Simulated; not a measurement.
# F6RbKCr, PBE: a self-consistent calculation at fixed positions

Program: an electronic-structure code (development build), plane waves with its own PAW datasets. The cell is a crystal's, with a point defect. It was generated, and needn't be a real material.

## Input

Lengths are in Å, energies in eV and positions fractional. Keys for the starting density, mixing and convergence are left out.

```yaml
crystal:
  lattice:
    - [0.000421, 4.444629, 4.44133]
    - [4.4382, 0.001367, 4.440383]
    - [4.438577, 4.44406, 0.00099]
  atoms:
    - { symbol: F, position: [0.791362, 0.207788, 0.232304] }
    - { symbol: F, position: [0.216776, 0.788007, 0.224469] }
    - { symbol: F, position: [0.18826, 0.761093, 0.808015] }
    - { symbol: F, position: [0.736198, 0.219718, 0.817917] }
    - { symbol: F, position: [0.211416, 0.238061, 0.792322] }
    - { symbol: F, position: [0.78179, 0.777045, 0.22695] }
    - { symbol: Rb, position: [0.728602, 0.761424, 0.75732] }
    - { symbol: K, position: [0.507825, 0.50567, 0.510308] }
    - { symbol: Cr, position: [0.003376, 0.01978, 0.999526] }
kpoints:
  mp_grid: { grid: [4, 4, 4], shift: [0.0, 0.0, 0.0] }
magnetization:
  spin_polarized: false
scf:
  occupations: { method: fermi_dirac }
  lower_state_search: "off"
hamiltonian:
  pseudopotentials: { kind: paw }
  xc: pbe
basis:
  ecutwfc: 420
```

## Result

- Free energy: -13038.9936 eV per cell, -1448.7771 eV per atom (its zero depends on the PAW datasets)
- Energy extrapolated to zero smearing: -13038.8044 eV per cell
- Valence electrons: 74
- k-points at the start of the run: 36
- Spin: not polarised

Electrons near each atom are the smooth valence density's integral over a sphere (radii in Å: F 0.96, Rb 1.40, K 1.40, Cr 1.40). The spheres may overlap, only waves up to 11 Å⁻¹ are summed, and the values aren't ionic charges.

| Atom | Electrons |
|---|---|
| F 1 | 6.67 |
| F 2 | 6.65 |
| F 3 | 6.64 |
| F 4 | 6.65 |
| F 5 | 6.66 |
| F 6 | 6.64 |
| Rb 7 | 7.44 |
| K 8 | 7.93 |
| Cr 9 | 13.77 |

Long-wave Fourier components of the smooth valence density, as its integral over the cell times exp(-iG·r), in electrons:

| h k l | d, Å | Re | Im |
|---|---|---|---|
| 1 1 1 | 5.129 | 9.24 | -7.09 |
| 1 0 0 | 5.128 | 11.4 | 7.02 |
| 0 0 1 | 5.127 | 14.3 | 5.89 |
| 0 1 0 | 5.127 | 11.4 | 5.46 |
| 1 0 1 | 4.444 | 24.9 | -2.96 |
| 1 1 0 | 4.440 | 24.3 | 1.39 |
| 0 1 1 | 4.438 | 24.9 | -4.30 |
| 2 1 1 | 3.142 | 8.20 | -1.64 |
| 1 1 2 | 3.140 | 9.22 | -1.77 |
| 0 1 -1 | 3.140 | 9.48 | 0.13 |
| 1 -1 0 | 3.140 | 9.50 | 1.04 |
| 1 2 1 | 3.139 | 8.25 | -4.05 |
| 1 0 -1 | 3.139 | 9.95 | 1.03 |
| 2 1 2 | 2.680 | 0.20 | 3.15 |

This state isn't known to be the ground state.
